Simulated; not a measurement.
# Sr4Cr2N6, PBE: a self-consistent calculation at fixed positions

Program: an electronic-structure code (development build), plane waves with its own PAW datasets. The cell is disordered. It was generated, and needn't be a real material.

## Input

Lengths are in Å, energies in eV and positions fractional. Keys for the starting density, mixing and convergence are left out.

```yaml
crystal:
  lattice:
    - [6.827815, -0.127989, -0.002995]
    - [0.773502, 5.388168, -1.162076]
    - [0.273464, 0.211056, 5.467703]
  atoms:
    - { symbol: Sr, position: [0.501063, 0.125874, 0.380179] }
    - { symbol: Sr, position: [0.694512, 0.87092, 0.828949] }
    - { symbol: Sr, position: [0.822891, 0.503285, 0.301262] }
    - { symbol: Sr, position: [0.413435, 0.45307, 0.938801] }
    - { symbol: Cr, position: [0.249552, 0.973126, 0.973702] }
    - { symbol: Cr, position: [0.393735, 0.658038, 0.475006] }
    - { symbol: "N", position: [0.072031, 0.745812, 0.537759] }
    - { symbol: "N", position: [0.819499, 0.246079, 0.699623] }
    - { symbol: "N", position: [0.194294, 0.405364, 0.310129] }
    - { symbol: "N", position: [0.129089, 0.149121, 0.458424] }
    - { symbol: "N", position: [0.070785, 0.319317, 0.942659] }
    - { symbol: "N", position: [0.057435, 0.802244, 0.209017] }
kpoints:
  mp_grid: { grid: [3, 4, 4], shift: [0.5, 0.0, 0.0] }
magnetization:
  spin_polarized: false
scf:
  occupations: { method: cold, width: 0.0557 }
  lower_state_search: "off"
hamiltonian:
  pseudopotentials: { kind: paw }
  xc: pbe
basis:
  ecutwfc: 420
```

## Result

- Free energy: -23217.6560 eV per cell, -1934.8047 eV per atom (its zero depends on the PAW datasets)
- Energy extrapolated to zero smearing: -23217.6560 eV per cell
- Valence electrons: 98
- k-points at the start of the run: 26
- Spin: not polarised

Electrons near each atom are the smooth valence density's integral over a sphere (radii in Å: Sr 1.40, Cr 1.40, N 1.02). The spheres may overlap, only waves up to 11 Å⁻¹ are summed, and the values aren't ionic charges.

| Atom | Electrons |
|---|---|
| Sr 1 | 8.34 |
| Sr 2 | 8.19 |
| Sr 3 | 8.21 |
| Sr 4 | 8.29 |
| Cr 5 | 13.08 |
| Cr 6 | 13.28 |
| N 7 | 4.42 |
| N 8 | 4.39 |
| N 9 | 4.55 |
| N 10 | 4.30 |
| N 11 | 4.40 |
| N 12 | 4.43 |

Long-wave Fourier components of the smooth valence density, as its integral over the cell times exp(-iG·r), in electrons:

| h k l | d, Å | Re | Im |
|---|---|---|---|
| 1 0 0 | 6.762 | -5.04 | -18.9 |
| 0 1 0 | 5.443 | -0.52 | 4.31 |
| 0 0 1 | 5.391 | -3.72 | -5.28 |
| 1 1 0 | 4.540 | 4.25 | -7.59 |
| 1 0 1 | 4.367 | -2.69 | -6.50 |
| 0 1 -1 | 4.208 | 9.88 | -12.9 |
| 1 0 -1 | 4.078 | 9.57 | -0.89 |
| 1 -1 0 | 3.993 | -1.84 | -0.05 |
| 1 1 -1 | 3.650 | -7.39 | -9.08 |
| 0 1 1 | 3.539 | 9.55 | 2.53 |
| 1 -1 1 | 3.501 | -3.60 | -5.16 |
| 2 0 0 | 3.381 | -4.82 | 4.37 |
| 1 1 1 | 3.319 | -5.11 | -0.69 |
| 2 1 0 | 3.057 | -10.4 | -14.4 |

This state isn't known to be the ground state.
